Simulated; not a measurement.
# Te4Au2Br2, a composed functional: a self-consistent calculation at fixed positions

Program: an electronic-structure code (development build), plane waves with its own PAW datasets. The cell is a known structure type with other elements put in, at an estimated volume. It was generated, and needn't be a real material.

## Input

Lengths are in Å, energies in eV and positions fractional. Keys for the starting density, mixing and convergence are left out.

```yaml
crystal:
  lattice:
    - [4.137072, 0.0, 0.0]
    - [2.068536, -6.106298, 0.0]
    - [0.0, 0.0, -9.028491]
  atoms:
    - { symbol: Te, position: [0.61077, 0.77846, 0.94839] }
    - { symbol: Te, position: [0.38923, 0.22154, 0.44839] }
    - { symbol: Te, position: [0.38923, 0.22154, 0.05161] }
    - { symbol: Te, position: [0.61077, 0.77846, 0.55161] }
    - { symbol: Au, position: [0.08659, 0.82682, 0.75] }
    - { symbol: Au, position: [0.91341, 0.17318, 0.25] }
    - { symbol: Br, position: [0.8391, 0.3218, 0.75] }
    - { symbol: Br, position: [0.1609, 0.6782, 0.25] }
kpoints:
  mp_grid: { grid: [3, 2, 1], shift: [0, 0, 0] }
magnetization:
  spin_polarized: false
scf:
  occupations: { method: fermi_dirac }
hamiltonian:
  pseudopotentials: { kind: paw }
  xc:
    exchange: pbe
    correlation: pbe
    exx: { coeff: 0.12, omega: 0.33 }
basis:
  ecutwfc: 420
```

## Result

The hybrid ran on the mesh above. Its free energy and density were then corrected to a 5×3×2 mesh, by adding the change that a PBE run showed between the two meshes.

- Free energy: -59799.1303 eV per cell, -7474.8913 eV per atom (its zero depends on the PAW datasets)
- Valence electrons: 116
- k-points at the start of the run: 4
- Spin: not polarised

Electrons near each atom are the smooth valence density's integral over a sphere (radii in Å: Te 1.40, Au 1.40, Br 1.40). The spheres may overlap, only waves up to 11 Å⁻¹ are summed, and the values aren't ionic charges.

| Atom | Electrons |
|---|---|
| Te 1 | 13.97 |
| Te 2 | 13.97 |
| Te 3 | 13.97 |
| Te 4 | 13.97 |
| Au 5 | 17.84 |
| Au 6 | 17.84 |
| Br 7 | 6.02 |
| Br 8 | 6.02 |

Long-wave Fourier components of the smooth valence density, as the integral over the cell of the density times exp(-iG·r), in electrons:

| h k l | d, Å | Re | Im |
|---|---|---|---|
| 0 1 0 | 6.106 | 20.2 | 0.00 |
| 0 1 1 | 5.058 | -34.7 | 0.00 |
| 0 1 -1 | 5.058 | 34.7 | 0.00 |
| 0 0 2 | 4.514 | -1.08 | 0.00 |
| 1 0 0 | 3.918 | -6.07 | 0.00 |
| 1 1 0 | 3.918 | -6.08 | 0.00 |
| 0 1 2 | 3.630 | -3.02 | 0.00 |
| 0 1 -2 | 3.630 | -3.02 | 0.00 |
| 1 0 1 | 3.594 | -1.18 | 0.00 |
| 1 0 -1 | 3.594 | 1.18 | 0.00 |
| 1 1 1 | 3.594 | 1.18 | 0.00 |
| 1 1 -1 | 3.594 | -1.18 | 0.00 |
| 0 2 0 | 3.053 | -52.7 | 0.00 |
| 1 0 2 | 2.959 | -45.2 | 0.00 |

This state isn't known to be the ground state.
